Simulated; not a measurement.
# Au12In4Sr4, a composed functional: a self-consistent calculation at fixed positions

Program: an electronic-structure code (development build), plane waves with its own PAW datasets. The cell is disordered. It was generated, and needn't be a real material.

## Input

Lengths are in Å, energies in eV and positions fractional. Keys for the starting density, mixing and convergence are left out.

```yaml
crystal:
  lattice:
    - [8.421585, 0.318774, 1.008665]
    - [0.626366, 7.044301, 1.255596]
    - [-1.274168, -0.279212, 8.477697]
  atoms:
    - { symbol: Au, position: [0.367085, 0.746894, 0.722938] }
    - { symbol: Au, position: [0.547287, 0.059044, 0.505828] }
    - { symbol: Au, position: [0.078792, 0.14067, 0.156775] }
    - { symbol: Au, position: [0.677058, 0.677192, 0.582137] }
    - { symbol: Au, position: [0.144576, 0.783563, 0.327324] }
    - { symbol: Au, position: [0.22113, 0.057415, 0.500345] }
    - { symbol: Au, position: [0.52176, 0.447765, 0.407205] }
    - { symbol: Au, position: [0.546843, 0.383987, 0.753892] }
    - { symbol: Au, position: [0.458869, 0.824389, 0.268874] }
    - { symbol: Au, position: [0.979218, 0.800286, 0.642456] }
    - { symbol: Au, position: [0.869739, 0.399623, 0.807499] }
    - { symbol: Au, position: [0.809259, 0.831908, 0.172504] }
    - { symbol: In, position: [0.615708, 0.931251, 0.830527] }
    - { symbol: In, position: [0.839923, 0.457541, 0.119905] }
    - { symbol: In, position: [0.932663, 0.003821, 0.900106] }
    - { symbol: In, position: [0.851452, 0.077437, 0.389741] }
    - { symbol: Sr, position: [0.227967, 0.567977, 0.036575] }
    - { symbol: Sr, position: [0.561618, 0.209106, 0.120993] }
    - { symbol: Sr, position: [0.262572, 0.158683, 0.842707] }
    - { symbol: Sr, position: [0.986841, 0.44174, 0.466808] }
kpoints:
  mp_grid: { grid: [2, 3, 2], shift: [0.0, 0.5, 0.0] }
magnetization:
  spin_polarized: false
scf:
  occupations: { method: fermi_dirac }
  lower_state_search: "off"
hamiltonian:
  pseudopotentials: { kind: paw }
  xc: { exchange: { rpw86: 0.14, pbe: 0.86 }, correlation: pbe }
basis:
  ecutwfc: 420
```

## Result

- Free energy: -194545.8546 eV per cell, -9727.2927 eV per atom (its zero depends on the PAW datasets)
- Energy extrapolated to zero smearing: -194545.7077 eV per cell
- Valence electrons: 320
- k-points at the start of the run: 8
- Spin: not polarised

Electrons near each atom are the smooth valence density's integral over a sphere (radii in Å: Au 1.40, In 1.40, Sr 1.40). The spheres may overlap, only waves up to 11 Å⁻¹ are summed, and the values aren't ionic charges.

| Atom | Electrons |
|---|---|
| Au 1 | 17.77 |
| Au 2 | 17.82 |
| Au 3 | 17.84 |
| Au 4 | 17.83 |
| Au 5 | 17.83 |
| Au 6 | 17.80 |
| Au 7 | 17.75 |
| Au 8 | 17.80 |
| Au 9 | 17.73 |
| Au 10 | 17.75 |
| Au 11 | 17.81 |
| Au 12 | 17.82 |
| In 13 | 11.43 |
| In 14 | 11.49 |
| In 15 | 11.51 |
| In 16 | 11.50 |
| Sr 17 | 7.99 |
| Sr 18 | 8.10 |
| Sr 19 | 8.09 |
| Sr 20 | 8.08 |

Long-wave Fourier components of the smooth valence density, as its integral over the cell times exp(-iG·r), in electrons:

| h k l | d, Å | Re | Im |
|---|---|---|---|
| 0 0 1 | 8.496 | -39.6 | 0.69 |
| 1 0 0 | 8.388 | -6.01 | 22.1 |
| 0 1 0 | 7.044 | 29.8 | 25.2 |
| 1 0 -1 | 6.126 | 38.7 | 24.5 |
| 1 1 0 | 5.841 | 18.8 | -22.8 |
| 1 0 1 | 5.824 | 16.7 | -7.70 |
| 0 1 1 | 5.819 | -6.01 | -42.5 |
| 0 1 -1 | 5.098 | -13.5 | -0.96 |
| 1 -1 0 | 5.036 | 9.79 | -18.6 |
| 1 1 1 | 4.993 | -1.88 | 1.30 |
| 1 1 -1 | 4.652 | -5.50 | 4.90 |
| 1 -1 -1 | 4.594 | -15.3 | 30.4 |
| 0 0 2 | 4.248 | -27.4 | -2.72 |
| 2 0 0 | 4.194 | 33.2 | -2.16 |

This state isn't known to be the ground state.
